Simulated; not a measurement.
# TbSb, r2SCAN: a self-consistent calculation at fixed positions

Program: an electronic-structure code (development build), plane waves with its own PAW datasets. The cell is a known structure type with other elements put in, at an estimated volume. It was generated, and needn't be a real material.

## Input

Lengths are in Å, energies in eV and positions fractional. Keys for the starting density, mixing and convergence are left out.

```yaml
crystal:
  lattice:
    - [0.0, 3.062215, 3.062215]
    - [3.062215, 0.0, 3.062215]
    - [3.062215, 3.062215, 0.0]
  atoms:
    - { symbol: Tb, position: [0.0, 0.0, 0.0] }
    - { symbol: Sb, position: [0.5, 0.5, 0.5] }
kpoints:
  mp_grid: { grid: [5, 5, 5], shift: [0.0, 0.0, 0.0] }
magnetization:
  spin_polarized: false
scf:
  occupations: { method: fermi_dirac }
  lower_state_search: standard
hamiltonian:
  pseudopotentials: { kind: paw }
  xc: r2scan
basis:
  ecutwfc: 500
```

## Result

- Free energy: -16452.9767 eV per cell, -8226.4884 eV per atom (its zero depends on the PAW datasets)
- Energy extrapolated to zero smearing: -16452.9378 eV per cell
- Valence electrons: 34
- k-points at the start of the run: 63 (the crystal's symmetry wasn't imposed)
- Spin: not polarised

Electrons near each atom are the smooth valence density's integral over a sphere (radii in Å: Tb 1.40, Sb 1.40). The spheres may overlap, only waves up to 11 Å⁻¹ are summed, and the values aren't ionic charges.

| Atom | Electrons |
|---|---|
| Tb 1 | 16.77 |
| Sb 2 | 13.36 |

Long-wave Fourier components of the smooth valence density, as its integral over the cell times exp(-iG·r), in electrons:

| h k l | d, Å | Re | Im |
|---|---|---|---|
| 0 0 1 | 3.536 | 2.78 | 0.00 |
| 0 1 0 | 3.536 | 2.76 | 0.00 |
| 1 0 0 | 3.536 | 2.78 | 0.00 |
| 1 1 1 | 3.536 | 2.78 | 0.00 |
| 0 1 1 | 3.062 | 20.8 | 0.00 |
| 1 0 1 | 3.062 | 20.8 | 0.00 |
| 1 1 0 | 3.062 | 20.8 | 0.00 |
| 0 1 -1 | 2.165 | 14.9 | 0.00 |
| 1 0 -1 | 2.165 | 14.9 | 0.00 |
| 1 1 2 | 2.165 | 14.9 | 0.00 |
| 1 2 1 | 2.165 | 14.9 | 0.00 |
| 1 -1 0 | 2.165 | 14.9 | 0.00 |
| 2 1 1 | 2.165 | 14.9 | 0.00 |
| 0 1 2 | 1.847 | 1.66 | 0.00 |

This state isn't known to be the ground state.
